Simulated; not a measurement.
# Co5, a composed functional: a self-consistent calculation at fixed positions

Program: an electronic-structure code (development build), plane waves with its own PAW datasets. The cell is a crystal's, with a point defect. It was generated, and needn't be a real material.

## Input

Lengths are in Å, energies in eV and positions fractional. Keys for the starting density, mixing and convergence are left out.

```yaml
crystal:
  lattice:
    - [2.473376, 4.268527, -0.013837]
    - [-2.510089, 4.289724, -0.017889]
    - [0.00328, -0.014829, 4.025952]
  atoms:
    - { symbol: Co, position: [0.350855, 0.336129, 0.98426] }
    - { symbol: Co, position: [0.638305, 0.677533, 0.990833] }
    - { symbol: Co, position: [0.503831, 0.496011, 0.503157] }
    - { symbol: Co, position: [0.505311, 0.009414, 0.51452] }
    - { symbol: Co, position: [0.990322, 0.505873, 0.498229] }
kpoints:
  mp_grid: { grid: [4, 4, 5], shift: [0.0, 0.0, 0.5] }
magnetization:
  spin_polarized: false
scf:
  occupations: { method: gaussian, width: 0.1954 }
  lower_state_search: "off"
hamiltonian:
  pseudopotentials: { kind: paw }
  xc: { exchange: { slater: 0.89, rpw86: 0.11 }, correlation: lda }
basis:
  ecutwfc: 420
```

## Result

- Free energy: -25372.3235 eV per cell, -5074.4647 eV per atom (its zero depends on the PAW datasets)
- Energy extrapolated to zero smearing: -25372.1223 eV per cell
- Valence electrons: 85
- k-points at the start of the run: 42
- Spin: not polarised

Electrons near each atom are the smooth valence density's integral over a sphere (radii in Å: Co 1.39). The spheres may overlap, only waves up to 11 Å⁻¹ are summed, and the values aren't ionic charges.

| Atom | Electrons |
|---|---|
| Co 1 | 16.56 |
| Co 2 | 16.54 |
| Co 3 | 16.76 |
| Co 4 | 16.69 |
| Co 5 | 16.62 |

Long-wave Fourier components of the smooth valence density, as its integral over the cell times exp(-iG·r), in electrons:

| h k l | d, Å | Re | Im |
|---|---|---|---|
| 0 1 0 | 4.322 | -28.3 | -0.10 |
| 1 0 0 | 4.290 | -32.3 | 1.11 |
| 1 1 0 | 4.279 | -25.7 | 1.10 |
| 0 0 1 | 4.026 | -14.2 | 3.66 |
| 0 1 -1 | 2.954 | 0.20 | 1.07 |
| 1 1 -1 | 2.943 | 3.19 | 0.71 |
| 1 0 -1 | 2.939 | -3.31 | 0.77 |
| 0 1 1 | 2.938 | 1.18 | 1.19 |
| 1 0 1 | 2.932 | -2.49 | -4.67 |
| 1 1 1 | 2.921 | 2.01 | -2.32 |
| 1 -1 0 | 2.492 | 11.0 | -0.27 |
| 1 2 0 | 2.485 | 11.3 | 0.10 |
| 2 1 0 | 2.467 | 10.5 | -1.57 |
| 0 2 0 | 2.161 | 19.5 | -0.51 |

This state isn't known to be the ground state.
